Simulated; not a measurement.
# Rh3LuB2, PBE with spin-orbit coupling: a self-consistent calculation at fixed positions

Program: an electronic-structure code (development build), plane waves with its own PAW datasets. The cell is a known structure type with other elements put in, at an estimated volume. It was generated, and needn't be a real material.

## Input

Lengths are in Å, energies in eV and positions fractional. Keys for the starting density, mixing and convergence are left out.

```yaml
crystal:
  lattice:
    - [2.732766, 4.733288, 0.0]
    - [-2.732766, 4.733288, 0.0]
    - [0.0, 0.0, 3.030713]
  atoms:
    - { symbol: Rh, position: [0.5, 0.5, 0.5], spin: 1, spin_axis: [0.0, 0.0, 1.0] }
    - { symbol: Rh, position: [0.5, 0.0, 0.5], spin: 1, spin_axis: [0.0, 0.0, 1.0] }
    - { symbol: Rh, position: [0.0, 0.5, 0.5], spin: 1, spin_axis: [0.0, 0.0, 1.0] }
    - { symbol: Lu, position: [0.0, 0.0, 0.0] }
    - { symbol: B, position: [0.3333, 0.3334, 0.0] }
    - { symbol: B, position: [0.6666, 0.6667, 0.0] }
kpoints:
  mp_grid: { grid: [4, 4, 6], shift: [0.0, 0.0, 0.5] }
magnetization:
  noncollinear: true
  spin_orbit: true
scf:
  occupations: { method: fermi_dirac, width: 0.1129 }
hamiltonian:
  pseudopotentials: { kind: paw_fr }
  xc: pbe
basis:
  ecutwfc: 420
```

## Result

- Free energy: -34279.6768 eV per cell, -5713.2795 eV per atom (its zero depends on the PAW datasets)
- Energy extrapolated to zero smearing: -34279.6250 eV per cell
- Valence electrons: 82
- k-points at the start of the run: 30
- Spin: spinor wavefunctions, with every site's spin moment under 0.01 μB

Electrons near each atom are the smooth valence density's integral over a sphere (radii in Å: Rh 1.40, Lu 1.40, B 1.15). The spheres may overlap, only waves up to 11 Å⁻¹ are summed, and the values aren't ionic charges.

| Atom | Electrons |
|---|---|
| Rh 1 | 16.66 |
| Rh 2 | 16.65 |
| Rh 3 | 16.65 |
| Lu 4 | 22.89 |
| B 5 | 3.05 |
| B 6 | 3.05 |

Long-wave Fourier components of the smooth valence density, as its integral over the cell times exp(-iG·r), in electrons:

| h k l | d, Å | Re | Im |
|---|---|---|---|
| 0 1 0 | 4.733 | 4.85 | 0.00 |
| 1 0 0 | 4.733 | 4.85 | 0.00 |
| 1 1 0 | 4.733 | 4.85 | 0.00 |
| 0 0 1 | 3.031 | -12.4 | 0.00 |
| 1 -1 0 | 2.733 | 8.50 | 0.00 |
| 1 2 0 | 2.733 | 8.50 | 0.00 |
| 2 1 0 | 2.733 | 8.50 | 0.00 |
| 0 1 1 | 2.552 | 23.6 | 0.00 |
| 0 1 -1 | 2.552 | 23.6 | 0.00 |
| 1 0 1 | 2.552 | 23.6 | 0.00 |
| 1 0 -1 | 2.552 | 23.6 | 0.00 |
| 1 1 1 | 2.552 | 23.6 | 0.00 |
| 1 1 -1 | 2.552 | 23.6 | 0.00 |
| 0 2 0 | 2.367 | 38.8 | 0.00 |

This state isn't known to be the ground state.
